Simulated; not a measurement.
# Ag4As8Ce4, PBE: a self-consistent calculation at fixed positions

Program: an electronic-structure code (development build), plane waves with its own PAW datasets. The cell is a slab in vacuum. It was generated, and needn't be a real material.

## Input

Lengths are in Å, energies in eV and positions fractional. Keys for the starting density, mixing and convergence are left out.

```yaml
crystal:
  lattice:
    - [4.078282, 0.0, 0.0]
    - [-0.062854, -4.062276, 0.0]
    - [0.0, 0.0, 32.573969]
  atoms:
    - { symbol: Ag, position: [0.283832, 0.780657, 0.02485] }
    - { symbol: Ag, position: [0.271479, 0.737909, 0.348284] }
    - { symbol: Ag, position: [0.832386, 0.260404, 0.023059] }
    - { symbol: Ag, position: [0.759087, 0.147438, 0.346602] }
    - { symbol: As, position: [0.220224, 0.224638, 0.086206] }
    - { symbol: As, position: [0.271932, 0.252066, 0.398136] }
    - { symbol: As, position: [0.721595, 0.817862, 0.293547] }
    - { symbol: As, position: [0.681596, 0.72601, 0.615084] }
    - { symbol: Ce, position: [0.189169, 0.149793, 0.252576] }
    - { symbol: Ce, position: [0.154239, 0.238535, 0.590328] }
    - { symbol: Ce, position: [0.713144, 0.773674, 0.115347] }
    - { symbol: Ce, position: [0.721069, 0.762157, 0.427246] }
    - { symbol: As, position: [0.289525, 0.752923, 0.192314] }
    - { symbol: As, position: [0.324614, 0.722428, 0.501895] }
    - { symbol: As, position: [0.789666, 0.276856, 0.196232] }
    - { symbol: As, position: [0.753524, 0.275412, 0.499032] }
kpoints:
  mp_grid: { grid: [5, 5, 1], shift: [0.5, 0.0, 0.0] }
magnetization:
  spin_polarized: false
scf:
  occupations: { method: fermi_dirac }
  lower_state_search: "off"
hamiltonian:
  pseudopotentials: { kind: paw }
  xc: pbe
basis:
  ecutwfc: 420
```

## Result

- Free energy: -95520.0487 eV per cell, -5970.0030 eV per atom (its zero depends on the PAW datasets)
- Energy extrapolated to zero smearing: -95519.7477 eV per cell
- Valence electrons: 244
- k-points at the start of the run: 13
- Spin: not polarised

Electrons near each atom are the smooth valence density's integral over a sphere (radii in Å: Ag 1.40, As 1.40, Ce 1.40). The spheres may overlap, only waves up to 11 Å⁻¹ are summed, and the values aren't ionic charges.

| Atom | Electrons |
|---|---|
| Ag 1 | 17.99 |
| Ag 2 | 18.31 |
| Ag 3 | 18.00 |
| Ag 4 | 18.48 |
| As 5 | 14.14 |
| As 6 | 14.29 |
| As 7 | 14.50 |
| As 8 | 14.04 |
| Ce 9 | 9.64 |
| Ce 10 | 9.25 |
| Ce 11 | 9.30 |
| Ce 12 | 9.39 |
| As 13 | 14.11 |
| As 14 | 13.91 |
| As 15 | 14.13 |
| As 16 | 13.93 |

Long-wave Fourier components of the smooth valence density, as its integral over the cell times exp(-iG·r), in electrons:

| h k l | d, Å | Re | Im |
|---|---|---|---|
| 0 0 1 | 32.574 | -30.4 | -104 |
| 0 0 2 | 16.287 | 32.1 | -13.4 |
| 0 0 3 | 10.858 | 30.8 | -15.2 |
| 0 0 4 | 8.143 | -0.99 | -36.5 |
| 0 0 5 | 6.515 | 28.1 | -7.35 |
| 0 0 6 | 5.429 | 33.2 | -32.9 |
| 0 0 7 | 4.653 | -36.7 | -45.7 |
| 1 0 0 | 4.078 | -4.92 | 0.34 |
| 0 0 8 | 4.072 | 27.2 | 10.7 |
| 0 1 0 | 4.062 | 15.1 | 3.23 |
| 1 0 1 | 4.046 | 9.12 | -11.4 |
| 1 0 -1 | 4.046 | 19.1 | -11.2 |
| 0 1 1 | 4.031 | -0.41 | -26.0 |
| 0 1 -1 | 4.031 | 5.05 | 7.26 |

This state isn't known to be the ground state.
